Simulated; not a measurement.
# C4N8Pb4, r2SCAN: a self-consistent calculation at fixed positions

Program: an electronic-structure code (development build), plane waves with its own PAW datasets. The cell is a known structure type with other elements put in, at an estimated volume. It was generated, and needn't be a real material.

## Input

Lengths are in Å, energies in eV and positions fractional. Keys for the starting density, mixing and convergence are left out.

```yaml
crystal:
  lattice:
    - [7.040972, 0.0, 0.0]
    - [0.0, 7.172089, 0.0]
    - [-2.248393, 0.0, 5.242848]
  atoms:
    - { symbol: C, position: [0.2313, 0.1197, 0.4342] }
    - { symbol: C, position: [0.2687, 0.6197, 0.5658] }
    - { symbol: C, position: [0.7687, 0.8803, 0.5658] }
    - { symbol: C, position: [0.7313, 0.3803, 0.4342] }
    - { symbol: "N", position: [0.218, 0.1267, 0.1846] }
    - { symbol: "N", position: [0.282, 0.6267, 0.8154] }
    - { symbol: "N", position: [0.782, 0.8733, 0.8154] }
    - { symbol: "N", position: [0.718, 0.3733, 0.1846] }
    - { symbol: "N", position: [0.2996, 0.122, 0.6536] }
    - { symbol: "N", position: [0.2004, 0.622, 0.3464] }
    - { symbol: "N", position: [0.7004, 0.878, 0.3464] }
    - { symbol: "N", position: [0.7996, 0.378, 0.6536] }
    - { symbol: Pb, position: [0.7578, 0.1338, 0.9949] }
    - { symbol: Pb, position: [0.7422, 0.6338, 0.0051] }
    - { symbol: Pb, position: [0.2422, 0.8662, 0.0051] }
    - { symbol: Pb, position: [0.2578, 0.3662, 0.9949] }
kpoints:
  mp_grid: { grid: [3, 3, 4], shift: [0.0, 0.0, 0.5] }
magnetization:
  spin_polarized: false
scf:
  occupations: { method: fermi_dirac }
  lower_state_search: "off"
hamiltonian:
  pseudopotentials: { kind: paw }
  xc: r2scan
basis:
  ecutwfc: 500
```

## Result

- Free energy: -51757.0604 eV per cell, -3234.8163 eV per atom (its zero depends on the PAW datasets)
- Energy extrapolated to zero smearing: -51757.0512 eV per cell
- Valence electrons: 112
- k-points at the start of the run: 12
- Spin: not polarised

Electrons near each atom are the smooth valence density's integral over a sphere (radii in Å: C 1.06, N 1.02, Pb 1.40). The spheres may overlap, only waves up to 11 Å⁻¹ are summed, and the values aren't ionic charges.

| Atom | Electrons |
|---|---|
| C 1 | 5.06 |
| C 2 | 5.06 |
| C 3 | 5.06 |
| C 4 | 5.06 |
| N 5 | 5.20 |
| N 6 | 5.20 |
| N 7 | 5.20 |
| N 8 | 5.20 |
| N 9 | 5.41 |
| N 10 | 5.41 |
| N 11 | 5.41 |
| N 12 | 5.41 |
| Pb 13 | 12.07 |
| Pb 14 | 12.07 |
| Pb 15 | 12.07 |
| Pb 16 | 12.07 |

Long-wave Fourier components of the smooth valence density, as its integral over the cell times exp(-iG·r), in electrons:

| h k l | d, Å | Re | Im |
|---|---|---|---|
| 0 0 1 | 5.243 | 29.0 | 0.00 |
| 1 1 0 | 4.804 | 0.99 | 0.00 |
| 1 -1 0 | 4.804 | 0.99 | 0.00 |
| 0 1 1 | 4.232 | -3.69 | 0.00 |
| 0 1 -1 | 4.232 | 3.69 | 0.00 |
| 1 1 -1 | 4.208 | 8.79 | 0.00 |
| 1 -1 -1 | 4.208 | 8.79 | 0.00 |
| 0 2 0 | 3.586 | -2.91 | 0.00 |
| 2 0 -1 | 3.421 | -9.57 | 0.00 |
| 2 0 0 | 3.236 | -66.4 | 0.00 |
| 1 2 0 | 3.137 | -5.51 | 0.00 |
| 1 -2 0 | 3.137 | 5.51 | 0.00 |
| 1 1 1 | 3.117 | -1.19 | 0.00 |
| 1 -1 1 | 3.117 | -1.19 | 0.00 |

This state isn't known to be the ground state.
